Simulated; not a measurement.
# Co4O4Cl4, r2SCAN: a self-consistent calculation at fixed positions

Program: an electronic-structure code (development build), plane waves with its own PAW datasets. The cell is a known structure type with other elements put in, at an estimated volume. It was generated, and needn't be a real material.

## Input

Lengths are in Å, energies in eV and positions fractional. Keys for the starting density, mixing and convergence are left out.

```yaml
crystal:
  lattice:
    - [3.59111386, 3.58119323, 0.0]
    - [3.59111386, -3.58119323, 0.0]
    - [0.0, 0.0, 7.60879667]
  atoms:
    - { symbol: Co, position: [0.25, 0.75, 0.07], spin: 3.0 }
    - { symbol: Co, position: [0.75, 0.25, 0.07], spin: 3.0 }
    - { symbol: Co, position: [0.25, 0.25, 0.93], spin: 3.0 }
    - { symbol: Co, position: [0.75, 0.75, 0.93], spin: 3.0 }
    - { symbol: O, position: [0.0, 0.0, 0.94] }
    - { symbol: O, position: [0.5, 0.5, 0.94] }
    - { symbol: O, position: [0.0, 0.5, 0.06] }
    - { symbol: O, position: [0.5, 0.0, 0.06] }
    - { symbol: Cl, position: [0.0, 0.0, 0.3] }
    - { symbol: Cl, position: [0.5, 0.5, 0.3] }
    - { symbol: Cl, position: [0.0, 0.5, 0.7] }
    - { symbol: Cl, position: [0.5, 0.0, 0.7] }
kpoints:
  mp_grid: { grid: [4, 4, 3], shift: [0.5, 0.5, 0.5] }
magnetization:
  spin_polarized: true
scf:
  occupations: { method: fermi_dirac, width: 0.0145 }
hamiltonian:
  pseudopotentials: { kind: paw }
  xc: r2scan
total_charge: 2
basis:
  ecutwfc: 500
```

## Result

- Free energy: -27142.3078 eV per cell, -2261.8590 eV per atom (its zero depends on the PAW datasets)
- Energy extrapolated to zero smearing: -27142.3048 eV per cell
- Valence electrons: 118
- k-points at the start of the run: 24 (the crystal's symmetry wasn't imposed)
- Spin: collinear
- Total spin moment of the cell: about 13.7 μB

Electrons near each atom are the smooth valence density's integral over a sphere (radii in Å: Co 1.39, O 0.95, Cl 1.28). The spheres may overlap, only waves up to 11 Å⁻¹ are summed, and the values aren't ionic charges. The spin moments are the program's own, from other spheres that don't overlap.

| Atom | Electrons | Spin moment, μB |
|---|---|---|
| Co 1 | 17.16 | 2.32 |
| Co 2 | 17.16 | 2.32 |
| Co 3 | 17.16 | 2.32 |
| Co 4 | 17.16 | 2.32 |
| O 5 | 5.75 | 0.36 |
| O 6 | 5.75 | 0.36 |
| O 7 | 5.75 | 0.36 |
| O 8 | 5.75 | 0.36 |
| Cl 9 | 5.95 | 0.45 |
| Cl 10 | 5.95 | 0.45 |
| Cl 11 | 5.95 | 0.45 |
| Cl 12 | 5.95 | 0.45 |

Long-wave Fourier components of the smooth valence density, as its integral over the cell times exp(-iG·r), in electrons:

| h k l | d, Å | Re | Im |
|---|---|---|---|
| 0 0 1 | 7.609 | 70.8 | 0.00 |
| 0 0 2 | 3.804 | 34.5 | 0.00 |
| 1 1 1 | 3.248 | 0.00 | -29.3 |
| 1 1 -1 | 3.248 | 0.00 | 29.3 |
| 1 -1 1 | 3.240 | 0.00 | 14.2 |
| 1 -1 -1 | 3.240 | 0.00 | -14.2 |
| 1 1 2 | 2.611 | 0.00 | -18.4 |
| 1 1 -2 | 2.611 | 0.00 | 18.4 |
| 1 -1 2 | 2.608 | 0.00 | 52.3 |
| 1 -1 -2 | 2.608 | 0.00 | -52.3 |
| 0 0 3 | 2.536 | 25.8 | 0.00 |
| 0 2 0 | 2.536 | -19.2 | 0.00 |
| 2 0 0 | 2.536 | -19.2 | 0.00 |
| 0 2 1 | 2.406 | -28.3 | -0.06 |

This state isn't known to be the ground state.
